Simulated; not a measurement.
# Hg4Ce2Au2, r2SCAN: a self-consistent calculation at fixed positions

Program: an electronic-structure code (development build), plane waves with its own PAW datasets. The cell is a known structure type with other elements put in, then strained and with its atoms displaced. It was generated, and needn't be a real material.

## Input

Lengths are in Å, energies in eV and positions fractional. Keys for the starting density, mixing and convergence are left out.

```yaml
crystal:
  lattice:
    - [4.515959, 0.033998, 0.043149]
    - [0.033998, 4.5002, 0.03071]
    - [0.092649, 0.065942, 9.392061]
  atoms:
    - { symbol: Hg, position: [0.304914, 0.25073, 0.85415] }
    - { symbol: Hg, position: [0.754041, 0.723442, 0.185757] }
    - { symbol: Ce, position: [0.770141, 0.731939, 0.787665] }
    - { symbol: Ce, position: [0.246552, 0.212166, 0.246243] }
    - { symbol: Hg, position: [0.727036, 0.207141, 0.522256] }
    - { symbol: Hg, position: [0.21998, 0.798129, 0.536688] }
    - { symbol: Au, position: [0.713163, 0.238195, 0.978631] }
    - { symbol: Au, position: [0.317673, 0.71658, 0.034231] }
kpoints:
  mp_grid: { grid: [4, 4, 2], shift: [0.5, 0.0, 0.0] }
magnetization:
  spin_polarized: false
scf:
  occupations: { method: fermi_dirac }
  lower_state_search: standard
hamiltonian:
  pseudopotentials: { kind: paw }
  xc: r2scan
basis:
  ecutwfc: 500
```

## Result

- Free energy: -94817.2707 eV per cell, -11852.1588 eV per atom (its zero depends on the PAW datasets)
- Energy extrapolated to zero smearing: -94817.0133 eV per cell
- Valence electrons: 142
- k-points at the start of the run: 16
- Spin: not polarised

Electrons near each atom are the smooth valence density's integral over a sphere (radii in Å: Hg 1.40, Ce 1.40, Au 1.40). The spheres may overlap, only waves up to 11 Å⁻¹ are summed, and the values aren't ionic charges.

| Atom | Electrons |
|---|---|
| Hg 1 | 19.14 |
| Hg 2 | 18.84 |
| Ce 3 | 9.35 |
| Ce 4 | 9.27 |
| Hg 5 | 18.61 |
| Hg 6 | 18.63 |
| Au 7 | 18.40 |
| Au 8 | 18.17 |

Long-wave Fourier components of the smooth valence density, as its integral over the cell times exp(-iG·r), in electrons:

| h k l | d, Å | Re | Im |
|---|---|---|---|
| 0 0 1 | 9.390 | 20.0 | 2.86 |
| 0 0 2 | 4.695 | 28.9 | -6.95 |
| 1 0 0 | 4.515 | -12.9 | 1.98 |
| 0 1 0 | 4.500 | 5.15 | -0.44 |
| 1 0 1 | 4.100 | -3.76 | -3.24 |
| 0 1 1 | 4.079 | 5.13 | 0.27 |
| 1 0 -1 | 4.039 | -21.3 | 1.96 |
| 0 1 -1 | 4.036 | -28.1 | -4.37 |
| 1 0 2 | 3.286 | 1.89 | -6.55 |
| 0 1 2 | 3.271 | 36.7 | -7.27 |
| 0 1 -2 | 3.227 | -23.7 | -6.79 |
| 1 0 -2 | 3.224 | -15.5 | 0.51 |
| 1 1 0 | 3.211 | 13.9 | 6.33 |
| 1 -1 0 | 3.164 | -11.8 | -8.23 |

This state isn't known to be the ground state.
